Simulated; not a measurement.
# Ti4Sn2, PBE: a self-consistent calculation at fixed positions

Program: an electronic-structure code (development build), plane waves with its own PAW datasets. The cell is strained, with displaced atoms. It was generated, and needn't be a real material.

## Input

Lengths are in Å, energies in eV and positions fractional. Keys for the starting density, mixing and convergence are left out.

```yaml
crystal:
  lattice:
    - [4.593697, 0.041513, 0.019993]
    - [-2.260897, 4.044445, -0.011964]
    - [0.024491, -0.002783, 5.663294]
  atoms:
    - { symbol: Ti, position: [0.343208, 0.651596, 0.763222] }
    - { symbol: Ti, position: [0.665128, 0.342991, 0.264146] }
    - { symbol: Sn, position: [0.335539, 0.732329, 0.290269] }
    - { symbol: Sn, position: [0.67813, 0.298989, 0.727722] }
    - { symbol: Ti, position: [0.983591, 0.018252, 0.99145] }
    - { symbol: Ti, position: [0.98997, 0.97544, 0.523296] }
kpoints:
  mp_grid: { grid: [5, 5, 3], shift: [0.0, 0.5, 0.0] }
magnetization:
  spin_polarized: false
scf:
  occupations: { method: cold, width: 0.2835 }
  lower_state_search: "off"
hamiltonian:
  pseudopotentials: { kind: paw }
  xc: pbe
basis:
  ecutwfc: 420
```

## Result

- Free energy: -22047.7820 eV per cell, -3674.6303 eV per atom (its zero depends on the PAW datasets)
- Energy extrapolated to zero smearing: -22047.7925 eV per cell
- Valence electrons: 76
- k-points at the start of the run: 38
- Spin: not polarised

Electrons near each atom are the smooth valence density's integral over a sphere (radii in Å: Ti 1.40, Sn 1.40). The spheres may overlap, only waves up to 11 Å⁻¹ are summed, and the values aren't ionic charges.

| Atom | Electrons |
|---|---|
| Ti 1 | 11.07 |
| Ti 2 | 11.06 |
| Sn 3 | 12.65 |
| Sn 4 | 12.67 |
| Ti 5 | 10.90 |
| Ti 6 | 11.05 |

Long-wave Fourier components of the smooth valence density, as its integral over the cell times exp(-iG·r), in electrons:

| h k l | d, Å | Re | Im |
|---|---|---|---|
| 0 0 1 | 5.663 | -4.56 | 2.33 |
| 0 1 0 | 4.065 | 3.44 | 0.60 |
| 1 0 0 | 4.030 | -1.26 | 2.17 |
| 1 -1 0 | 3.969 | -4.82 | 0.58 |
| 0 1 -1 | 3.304 | -3.10 | -1.67 |
| 0 1 1 | 3.300 | 4.52 | -2.40 |
| 1 0 1 | 3.295 | -0.39 | 1.76 |
| 1 0 -1 | 3.272 | 3.75 | -1.81 |
| 1 -1 1 | 3.262 | -0.53 | 5.85 |
| 1 -1 -1 | 3.238 | 5.73 | 0.51 |
| 0 0 2 | 2.832 | -14.6 | 2.80 |
| 1 1 0 | 2.352 | 35.1 | -0.62 |
| 1 0 2 | 2.325 | 26.7 | -2.80 |
| 0 1 -2 | 2.325 | 24.1 | 2.52 |

This state isn't known to be the ground state.
